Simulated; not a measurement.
# CsCrPS7, r2SCAN: a self-consistent calculation at fixed positions

Program: an electronic-structure code (development build), plane waves with its own PAW datasets. The cell is a crystal's, with a point defect. It was generated, and needn't be a real material.

## Input

Lengths are in Å, energies in eV and positions fractional. Keys for the starting density, mixing and convergence are left out.

```yaml
crystal:
  lattice:
    - [4.124131, 4.811445, 0.086456]
    - [4.215289, -4.893442, -0.00422]
    - [0.799808, -0.072056, -7.103112]
  atoms:
    - { symbol: Cs, position: [0.912202, 0.10868, 0.003115] }
    - { symbol: Cr, position: [0.493704, 0.514122, 0.494777] }
    - { symbol: P, position: [0.359979, 0.048212, 0.433554] }
    - { symbol: S, position: [0.681, 0.638399, 0.777435] }
    - { symbol: S, position: [0.371755, 0.323375, 0.228756] }
    - { symbol: S, position: [0.859849, 0.531651, 0.319503] }
    - { symbol: S, position: [0.483581, 0.152252, 0.660892] }
    - { symbol: S, position: [0.169617, 0.550822, 0.720304] }
    - { symbol: S, position: [0.452625, 0.823275, 0.278772] }
    - { symbol: S, position: [0.02541, 0.975405, 0.511435] }
kpoints:
  mp_grid: { grid: [3, 3, 3], shift: [0.5, 0.0, 0.0] }
magnetization:
  spin_polarized: false
scf:
  occupations: { method: methfessel_paxton, width: 0.1015 }
  lower_state_search: "off"
hamiltonian:
  pseudopotentials: { kind: paw }
  xc: r2scan
basis:
  ecutwfc: 500
```

## Result

- Free energy: -16167.6137 eV per cell, -1616.7614 eV per atom (its zero depends on the PAW datasets)
- Energy extrapolated to zero smearing: -16167.6137 eV per cell
- Valence electrons: 70
- k-points at the start of the run: 14
- Spin: not polarised

Electrons near each atom are the smooth valence density's integral over a sphere (radii in Å: Cs 1.40, Cr 1.40, P 1.39, S 1.32). The spheres may overlap, only waves up to 11 Å⁻¹ are summed, and the values aren't ionic charges.

| Atom | Electrons |
|---|---|
| Cs 1 | 6.67 |
| Cr 2 | 13.00 |
| P 3 | 5.44 |
| S 4 | 4.93 |
| S 5 | 5.24 |
| S 6 | 4.91 |
| S 7 | 5.47 |
| S 8 | 4.90 |
| S 9 | 5.41 |
| S 10 | 5.15 |

Long-wave Fourier components of the smooth valence density, as its integral over the cell times exp(-iG·r), in electrons:

| h k l | d, Å | Re | Im |
|---|---|---|---|
| 0 0 1 | 7.110 | -19.8 | -2.14 |
| 0 1 0 | 6.359 | -8.64 | -1.18 |
| 1 0 0 | 6.252 | -13.7 | -2.21 |
| 0 1 1 | 4.968 | 7.73 | -5.23 |
| 1 0 1 | 4.854 | 12.8 | 8.87 |
| 1 -1 0 | 4.851 | 14.2 | -1.46 |
| 1 0 -1 | 4.551 | 16.0 | 3.57 |
| 0 1 -1 | 4.541 | 10.0 | -2.12 |
| 1 1 0 | 4.148 | 7.48 | -2.17 |
| 1 -1 -1 | 4.042 | -7.07 | 8.09 |
| 1 -1 1 | 3.973 | -9.01 | 8.32 |
| 1 1 1 | 3.753 | -10.8 | 1.45 |
| 0 0 2 | 3.555 | 2.96 | 1.47 |
| 1 1 -1 | 3.434 | -1.28 | -0.15 |

This state isn't known to be the ground state.
